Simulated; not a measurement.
# Mn2Si2Ce, r2SCAN: a self-consistent calculation at fixed positions

Program: an electronic-structure code (development build), plane waves with its own PAW datasets. The cell is a known structure type with other elements put in, at an estimated volume. It was generated, and needn't be a real material.

## Input

Lengths are in Å, energies in eV and positions fractional. Keys for the starting density, mixing and convergence are left out.

```yaml
crystal:
  lattice:
    - [0.0, 4.080059, 0.0]
    - [4.080059, 0.0, 0.0]
    - [2.040029, 2.040029, -4.995584]
  atoms:
    - { symbol: Mn, position: [0.75, 0.25, 0.5], spin: 4.5 }
    - { symbol: Mn, position: [0.25, 0.75, 0.5], spin: -4.5 }
    - { symbol: Si, position: [0.375, 0.375, 0.25], spin: 0.0 }
    - { symbol: Si, position: [0.625, 0.625, 0.75], spin: 0.0 }
    - { symbol: Ce, position: [0.0, 0.0, 0.0], spin: 1.0 }
kpoints:
  mp_grid: { grid: [5, 5, 4], shift: [0.5, 0.5, 0.5] }
magnetization:
  spin_polarized: true
  magnetic_field: -2.33
scf:
  occupations: { method: fermi_dirac, width: 0.0546 }
hamiltonian:
  pseudopotentials: { kind: paw }
  xc: r2scan
basis:
  ecutwfc: 500
```

## Result

- Free energy: -15678.7159 eV per cell, -3135.7432 eV per atom (its zero depends on the PAW datasets)
- Energy extrapolated to zero smearing: -15678.6937 eV per cell
- Valence electrons: 50
- k-points at the start of the run: 30
- Spin: collinear
- Total spin moment of the cell: about -1.0 μB

Electrons near each atom are the smooth valence density's integral over a sphere (radii in Å: Mn 1.40, Si 1.40, Ce 1.40). The spheres may overlap, only waves up to 11 Å⁻¹ are summed, and the values aren't ionic charges. The spin moments are the program's own, from other spheres that don't overlap.

| Atom | Electrons | Spin moment, μB |
|---|---|---|
| Mn 1 | 14.70 | -3.09 |
| Mn 2 | 14.71 | 3.02 |
| Si 3 | 3.79 | 0.01 |
| Si 4 | 3.79 | 0.01 |
| Ce 5 | 9.37 | -0.83 |

Long-wave Fourier components of the smooth valence density, as its integral over the cell times exp(-iG·r), in electrons:

| h k l | d, Å | Re | Im |
|---|---|---|---|
| 0 0 1 | 4.996 | -17.7 | 0.00 |
| 0 1 0 | 3.777 | 3.73 | 0.01 |
| 0 1 1 | 3.777 | 3.73 | -0.01 |
| 1 0 0 | 3.777 | 3.73 | -0.01 |
| 1 0 1 | 3.777 | 3.73 | 0.01 |
| 1 -1 0 | 2.885 | -14.1 | 0.00 |
| 1 1 1 | 2.885 | -14.1 | 0.00 |
| 0 1 2 | 2.580 | 4.34 | -0.01 |
| 0 1 -1 | 2.580 | 4.34 | 0.01 |
| 1 0 2 | 2.580 | 4.34 | 0.01 |
| 1 0 -1 | 2.580 | 4.34 | -0.01 |
| 1 -1 1 | 2.498 | 21.3 | 0.00 |
| 1 -1 -1 | 2.498 | 21.3 | 0.00 |
| 1 1 0 | 2.498 | 21.3 | 0.00 |

This state isn't known to be the ground state. An open f shell has many self-consistent states, and a run often ends in a higher one.
